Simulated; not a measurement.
# SnP, PBE with spin-orbit coupling: a self-consistent calculation at fixed positions

Program: an electronic-structure code (development build), plane waves with its own PAW datasets. The cell is a known structure type with other elements put in, at an estimated volume. It was generated, and needn't be a real material.

## Input

Lengths are in Å, energies in eV and positions fractional. Keys for the starting density, mixing and convergence are left out.

```yaml
crystal:
  lattice:
    - [0.0, 2.912746, 2.912746]
    - [2.912746, 0.0, 2.912746]
    - [2.912746, 2.912746, 0.0]
  atoms:
    - { symbol: Sn, position: [0.0, 0.0, 0.0] }
    - { symbol: P, position: [0.25, 0.25, 0.25] }
kpoints:
  mp_grid: { grid: [5, 5, 5], shift: [0.0, 0.0, 0.0] }
magnetization:
  noncollinear: true
  spin_orbit: true
scf:
  occupations: { method: fermi_dirac, width: 0.027 }
hamiltonian:
  pseudopotentials: { kind: paw_fr }
  xc: pbe
basis:
  ecutwfc: 420
```

## Result

- Free energy: -6781.3704 eV per cell, -3390.6852 eV per atom (its zero depends on the PAW datasets)
- Energy extrapolated to zero smearing: -6781.3625 eV per cell
- Valence electrons: 19
- k-points at the start of the run: 10
- Spin: spinor wavefunctions, with every site's spin moment under 0.01 μB

Electrons near each atom are the smooth valence density's integral over a sphere (radii in Å: Sn 1.40, P 1.39). The spheres may overlap, only waves up to 11 Å⁻¹ are summed, and the values aren't ionic charges.

| Atom | Electrons |
|---|---|
| Sn 1 | 12.39 |
| P 2 | 4.63 |

Long-wave Fourier components of the smooth valence density, as the integral over the cell of the density times exp(-iG·r), in electrons:

| h k l | d, Å | Re | Im |
|---|---|---|---|
| 0 0 1 | 3.363 | 8.88 | -2.23 |
| 0 1 0 | 3.363 | 8.88 | -2.23 |
| 1 0 0 | 3.363 | 8.88 | -2.23 |
| 1 1 1 | 3.363 | 8.88 | 2.23 |
| 0 1 1 | 2.913 | 6.28 | 0.00 |
| 1 0 1 | 2.913 | 6.28 | 0.00 |
| 1 1 0 | 2.913 | 6.28 | 0.00 |
| 0 1 -1 | 2.060 | 5.85 | 0.00 |
| 1 0 -1 | 2.060 | 5.85 | 0.00 |
| 1 1 2 | 2.060 | 5.85 | 0.00 |
| 1 2 1 | 2.060 | 5.85 | 0.00 |
| 1 -1 0 | 2.060 | 5.85 | 0.00 |
| 2 1 1 | 2.060 | 5.85 | 0.00 |
| 0 1 2 | 1.756 | 4.28 | -0.03 |

A later search on this cell and these settings reached a state 4.5 meV per atom lower, so the state above isn't the ground state.
